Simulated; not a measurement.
# W2Al2B2, r2SCAN: a self-consistent calculation at fixed positions

Program: an electronic-structure code (development build), plane waves with its own PAW datasets. The cell is strained, with displaced atoms. It was generated, and needn't be a real material.

## Input

Lengths are in Å, energies in eV and positions fractional. Keys for the starting density, mixing and convergence are left out.

```yaml
crystal:
  lattice:
    - [3.177995, -0.006026, -0.020432]
    - [1.602084, -6.84342, 0.010653]
    - [0.019796, 0.00931, -3.046517]
  atoms:
    - { symbol: W, position: [0.946646, 0.197202, 0.773676] }
    - { symbol: W, position: [0.106776, 0.801068, 0.281548] }
    - { symbol: Al, position: [0.310589, 0.402582, 0.325076] }
    - { symbol: Al, position: [0.663836, 0.58178, 0.716625] }
    - { symbol: B, position: [0.416198, 0.073939, 0.311393] }
    - { symbol: B, position: [0.497843, 0.910852, 0.775396] }
kpoints:
  mp_grid: { grid: [6, 3, 6], shift: [0.5, 0.0, 0.5] }
magnetization:
  spin_polarized: false
scf:
  occupations: { method: methfessel_paxton, width: 0.1421 }
  lower_state_search: "off"
hamiltonian:
  pseudopotentials: { kind: paw }
  xc: r2scan
basis:
  ecutwfc: 500
```

## Result

- Free energy: -22188.5373 eV per cell, -3698.0895 eV per atom (its zero depends on the PAW datasets)
- Energy extrapolated to zero smearing: -22188.5359 eV per cell
- Valence electrons: 40
- k-points at the start of the run: 54
- Spin: not polarised

Electrons near each atom are the smooth valence density's integral over a sphere (radii in Å: W 1.40, Al 1.40, B 1.15). The spheres may overlap, only waves up to 11 Å⁻¹ are summed, and the values aren't ionic charges.

| Atom | Electrons |
|---|---|
| W 1 | 12.96 |
| W 2 | 12.89 |
| Al 3 | 3.05 |
| Al 4 | 3.00 |
| B 5 | 3.35 |
| B 6 | 3.31 |

Long-wave Fourier components of the smooth valence density, as its integral over the cell times exp(-iG·r), in electrons:

| h k l | d, Å | Re | Im |
|---|---|---|---|
| 0 1 0 | 6.840 | 8.48 | 0.06 |
| 0 2 0 | 3.420 | -11.1 | 0.10 |
| 1 1 0 | 3.098 | 8.39 | -2.84 |
| 1 0 0 | 3.093 | 9.99 | -3.16 |
| 0 0 1 | 3.046 | -1.18 | 0.23 |
| 0 1 -1 | 2.789 | -11.2 | -1.87 |
| 0 1 1 | 2.776 | 10.9 | -1.76 |
| 1 2 0 | 2.612 | -6.18 | 0.29 |
| 1 -1 0 | 2.603 | -3.24 | 0.05 |
| 0 2 -1 | 2.282 | -4.51 | -0.58 |
| 0 3 0 | 2.280 | -8.15 | -0.13 |
| 0 2 1 | 2.268 | 4.61 | -0.73 |
| 1 0 1 | 2.186 | -4.51 | 1.61 |
| 1 1 1 | 2.184 | 6.18 | -1.97 |

This state isn't known to be the ground state.
